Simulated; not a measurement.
# Th2Ga4, PBEsol: a self-consistent calculation at fixed positions

Program: an electronic-structure code (development build), plane waves with its own PAW datasets. The cell is strained, with displaced atoms. It was generated, and needn't be a real material.

## Input

Lengths are in Å, energies in eV and positions fractional. Keys for the starting density, mixing and convergence are left out.

```yaml
crystal:
  lattice:
    - [0.018051, 4.300883, 0.036825]
    - [4.148424, 0.018051, 0.047135]
    - [2.001658, 2.095733, -7.10481]
  atoms:
    - { symbol: Th, position: [0.997091, 0.987797, 0.989646] }
    - { symbol: Th, position: [0.683326, 0.191121, 0.537228] }
    - { symbol: Ga, position: [0.396804, 0.449592, 0.167858] }
    - { symbol: Ga, position: [0.168509, 0.667797, 0.634623] }
    - { symbol: Ga, position: [0.384851, 0.855467, 0.321152] }
    - { symbol: Ga, position: [0.528654, 0.616065, 0.847136] }
kpoints:
  mp_grid: { grid: [4, 5, 3], shift: [0.5, 0.0, 0.0] }
magnetization:
  spin_polarized: false
scf:
  occupations: { method: fermi_dirac, width: 0.0362 }
  lower_state_search: "off"
hamiltonian:
  pseudopotentials: { kind: paw }
  xc: pbesol
basis:
  ecutwfc: 420
```

## Result

- Free energy: -41087.7257 eV per cell, -6847.9543 eV per atom (its zero depends on the PAW datasets)
- Energy extrapolated to zero smearing: -41087.7236 eV per cell
- Valence electrons: 76
- k-points at the start of the run: 30
- Spin: not polarised

Electrons near each atom are the smooth valence density's integral over a sphere (radii in Å: Th 1.40, Ga 1.40). The spheres may overlap, only waves up to 11 Å⁻¹ are summed, and the values aren't ionic charges.

| Atom | Electrons |
|---|---|
| Th 1 | 8.54 |
| Th 2 | 8.57 |
| Ga 3 | 12.46 |
| Ga 4 | 12.44 |
| Ga 5 | 12.50 |
| Ga 6 | 12.49 |

Long-wave Fourier components of the smooth valence density, as its integral over the cell times exp(-iG·r), in electrons:

| h k l | d, Å | Re | Im |
|---|---|---|---|
| 0 0 1 | 7.145 | -0.11 | 0.42 |
| 1 0 0 | 4.138 | -17.8 | -14.8 |
| 1 0 1 | 4.098 | -9.12 | 11.2 |
| 0 1 0 | 4.008 | -8.10 | 15.8 |
| 0 1 1 | 3.959 | -11.4 | -7.66 |
| 0 0 2 | 3.572 | -6.27 | -3.02 |
| 1 0 -1 | 3.220 | 3.66 | -6.06 |
| 1 0 2 | 3.165 | 5.40 | -0.39 |
| 0 1 -1 | 3.164 | 0.99 | 3.58 |
| 0 1 2 | 3.093 | 1.31 | 0.80 |
| 1 1 1 | 2.998 | 1.33 | 0.04 |
| 1 -1 0 | 2.973 | -1.71 | 9.03 |
| 1 1 0 | 2.793 | 20.7 | 1.58 |
| 1 -1 1 | 2.749 | 23.9 | 2.87 |

This state isn't known to be the ground state.
